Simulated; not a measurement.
# Sm3Pd3Bi3, PBE: a self-consistent calculation at fixed positions

Program: an electronic-structure code (development build), plane waves with its own PAW datasets. The cell is a known structure type with other elements put in, then strained and with its atoms displaced. It was generated, and needn't be a real material.

## Input

Lengths are in Å, energies in eV and positions fractional. Keys for the starting density, mixing and convergence are left out.

```yaml
crystal:
  lattice:
    - [7.844263, -0.158902, -0.164192]
    - [-4.059745, 6.86469, -0.090932]
    - [-0.08101, -0.098577, 3.60005]
  atoms:
    - { symbol: Sm, position: [0.570947, 0.994062, 0.531559] }
    - { symbol: Sm, position: [0.412287, 0.414719, 0.512032] }
    - { symbol: Sm, position: [0.99668, 0.578199, 0.501795] }
    - { symbol: Pd, position: [0.013263, 0.011421, 0.508034] }
    - { symbol: Bi, position: [0.252384, 0.014669, 0.987508] }
    - { symbol: Bi, position: [0.758688, 0.764299, 0.985312] }
    - { symbol: Bi, position: [0.993578, 0.234232, 0.006177] }
    - { symbol: Pd, position: [0.335359, 0.686841, 0.011347] }
    - { symbol: Pd, position: [0.66722, 0.342496, 0.987378] }
kpoints:
  mp_grid: { grid: [3, 3, 5], shift: [0.0, 0.0, 0.0] }
magnetization:
  spin_polarized: false
scf:
  occupations: { method: cold, width: 0.1458 }
  lower_state_search: "off"
hamiltonian:
  pseudopotentials: { kind: paw }
  xc: pbe
basis:
  ecutwfc: 420
```

## Result

- Free energy: -82831.1289 eV per cell, -9203.4588 eV per atom (its zero depends on the PAW datasets)
- Energy extrapolated to zero smearing: -82831.0534 eV per cell
- Valence electrons: 147
- k-points at the start of the run: 23
- Spin: not polarised

Electrons near each atom are the smooth valence density's integral over a sphere (radii in Å: Sm 1.40, Pd 1.40, Bi 1.40). The spheres may overlap, only waves up to 11 Å⁻¹ are summed, and the values aren't ionic charges.

| Atom | Electrons |
|---|---|
| Sm 1 | 13.88 |
| Sm 2 | 13.83 |
| Sm 3 | 13.83 |
| Pd 4 | 17.89 |
| Bi 5 | 13.16 |
| Bi 6 | 13.09 |
| Bi 7 | 13.13 |
| Pd 8 | 17.40 |
| Pd 9 | 17.40 |

Long-wave Fourier components of the smooth valence density, as its integral over the cell times exp(-iG·r), in electrons:

| h k l | d, Å | Re | Im |
|---|---|---|---|
| 1 -1 0 | 6.909 | 3.44 | -1.31 |
| 0 1 0 | 6.774 | 6.07 | -0.97 |
| 1 0 0 | 6.660 | 2.78 | -1.71 |
| 1 -2 0 | 3.986 | 21.2 | 7.34 |
| 2 -1 0 | 3.917 | 19.8 | 0.29 |
| 1 1 0 | 3.842 | 17.0 | -4.59 |
| 0 0 1 | 3.594 | 11.0 | 4.92 |
| 2 -2 0 | 3.455 | 13.1 | -1.33 |
| 0 2 0 | 3.387 | 9.43 | 0.17 |
| 2 0 0 | 3.330 | 11.0 | 1.52 |
| 1 0 -1 | 3.252 | -6.88 | 4.10 |
| 0 1 -1 | 3.248 | -7.53 | -1.12 |
| 1 -1 -1 | 3.204 | -10.4 | -0.92 |
| 1 -1 1 | 3.173 | -6.93 | 0.09 |

This state isn't known to be the ground state.
